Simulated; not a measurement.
# Co2K2Te2, r2SCAN: a self-consistent calculation at fixed positions

Program: an electronic-structure code (development build), plane waves with its own PAW datasets. The cell is a known structure type with other elements put in, at an estimated volume. It was generated, and needn't be a real material.

## Input

Lengths are in Å, energies in eV and positions fractional. Keys for the starting density, mixing and convergence are left out.

```yaml
crystal:
  lattice:
    - [2.22014449, 3.8453999, 0.0]
    - [-2.22014449, 3.8453999, 0.0]
    - [0.0, 0.0, 9.90602695]
  atoms:
    - { symbol: Co, position: [0.3333, 0.3334, 0.75] }
    - { symbol: Co, position: [0.6666, 0.6667, 0.25] }
    - { symbol: K, position: [0.0, 0.0, 0.0] }
    - { symbol: K, position: [0.0, 0.0, 0.5] }
    - { symbol: Te, position: [0.3333, 0.3334, 0.25] }
    - { symbol: Te, position: [0.6666, 0.6667, 0.75] }
kpoints:
  mp_grid: { grid: [5, 5, 2], shift: [0.0, 0.0, 0.0] }
magnetization:
  spin_polarized: false
scf:
  occupations: { method: fermi_dirac, width: 0.1212 }
  lower_state_search: "off"
hamiltonian:
  pseudopotentials: { kind: paw }
  xc: r2scan
basis:
  ecutwfc: 500
```

## Result

- Free energy: -27338.0678 eV per cell, -4556.3446 eV per atom (its zero depends on the PAW datasets)
- Energy extrapolated to zero smearing: -27337.8313 eV per cell
- Valence electrons: 84
- k-points at the start of the run: 18
- Spin: not polarised

Electrons near each atom are the smooth valence density's integral over a sphere (radii in Å: Co 1.39, K 1.40, Te 1.40). The spheres may overlap, only waves up to 11 Å⁻¹ are summed, and the values aren't ionic charges.

| Atom | Electrons |
|---|---|
| Co 1 | 16.45 |
| Co 2 | 16.45 |
| K 3 | 7.85 |
| K 4 | 7.85 |
| Te 5 | 14.23 |
| Te 6 | 14.23 |

Long-wave Fourier components of the smooth valence density, as its integral over the cell times exp(-iG·r), in electrons:

| h k l | d, Å | Re | Im |
|---|---|---|---|
| 0 0 2 | 4.953 | -42.1 | 0.00 |
| 0 1 0 | 3.845 | -13.2 | 0.01 |
| 1 0 0 | 3.845 | -13.2 | -0.01 |
| 1 1 0 | 3.845 | -13.2 | 0.00 |
| 0 1 1 | 3.585 | 4.98 | 0.00 |
| 0 1 -1 | 3.585 | -4.98 | 0.00 |
| 1 0 1 | 3.585 | 4.98 | 0.00 |
| 1 0 -1 | 3.585 | -4.98 | 0.00 |
| 1 1 1 | 3.585 | -4.99 | 0.00 |
| 1 1 -1 | 3.585 | 4.99 | 0.00 |
| 0 1 2 | 3.037 | 32.4 | -0.01 |
| 0 1 -2 | 3.037 | 32.4 | -0.01 |
| 1 0 2 | 3.037 | 32.4 | 0.01 |
| 1 0 -2 | 3.037 | 32.4 | 0.01 |

This state isn't known to be the ground state.
